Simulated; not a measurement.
# Cs4CdSb2, PBE: a self-consistent calculation at fixed positions

Program: an electronic-structure code (development build), plane waves with its own PAW datasets. The cell is disordered. It was generated, and needn't be a real material.

## Input

Lengths are in Å, energies in eV and positions fractional. Keys for the starting density, mixing and convergence are left out.

```yaml
crystal:
  lattice:
    - [7.838753, 0.148121, -0.498475]
    - [-1.022942, 5.911067, 1.073336]
    - [-0.895828, -0.950347, 7.450077]
  atoms:
    - { symbol: Cs, position: [0.707131, 0.607351, 0.483983] }
    - { symbol: Cs, position: [0.916454, 0.815642, 0.015389] }
    - { symbol: Cs, position: [0.041067, 0.196165, 0.457584] }
    - { symbol: Cs, position: [0.480938, 0.017463, 0.716014] }
    - { symbol: Cd, position: [0.636024, 0.299025, 0.103165] }
    - { symbol: Sb, position: [0.278785, 0.707402, 0.333326] }
    - { symbol: Sb, position: [0.099202, 0.36753, 0.907966] }
kpoints:
  mp_grid: { grid: [3, 3, 3], shift: [0.5, 0.5, 0.5] }
magnetization:
  spin_polarized: false
scf:
  occupations: { method: fermi_dirac }
  lower_state_search: "off"
hamiltonian:
  pseudopotentials: { kind: paw }
  xc: pbe
basis:
  ecutwfc: 420
```

## Result

- Free energy: -43905.7343 eV per cell, -6272.2478 eV per atom (its zero depends on the PAW datasets)
- Energy extrapolated to zero smearing: -43905.6554 eV per cell
- Valence electrons: 86
- k-points at the start of the run: 14
- Spin: not polarised

Electrons near each atom are the smooth valence density's integral over a sphere (radii in Å: Cs 1.40, Cd 1.40, Sb 1.40). The spheres may overlap, only waves up to 11 Å⁻¹ are summed, and the values aren't ionic charges.

| Atom | Electrons |
|---|---|
| Cs 1 | 6.70 |
| Cs 2 | 6.71 |
| Cs 3 | 6.70 |
| Cs 4 | 6.69 |
| Cd 5 | 18.65 |
| Sb 6 | 13.02 |
| Sb 7 | 12.97 |

Long-wave Fourier components of the smooth valence density, as its integral over the cell times exp(-iG·r), in electrons:

| h k l | d, Å | Re | Im |
|---|---|---|---|
| 1 0 0 | 7.636 | 0.79 | 0.21 |
| 0 0 1 | 7.429 | 11.0 | -12.0 |
| 0 1 0 | 6.010 | -11.6 | -10.9 |
| 1 0 -1 | 5.859 | 0.82 | 2.95 |
| 1 -1 0 | 5.110 | -14.5 | -0.48 |
| 1 0 1 | 4.914 | 5.16 | 16.2 |
| 0 1 1 | 4.775 | -0.32 | -12.9 |
| 0 1 -1 | 4.576 | -10.6 | -25.3 |
| 1 -1 -1 | 4.549 | 4.36 | -15.1 |
| 1 1 0 | 4.411 | 7.96 | 0.27 |
| 1 -1 1 | 3.937 | -12.6 | -0.66 |
| 1 1 -1 | 3.913 | -5.41 | 43.4 |
| 2 0 0 | 3.818 | -2.08 | -20.9 |
| 0 0 2 | 3.714 | 11.2 | 4.49 |

This state isn't known to be the ground state.
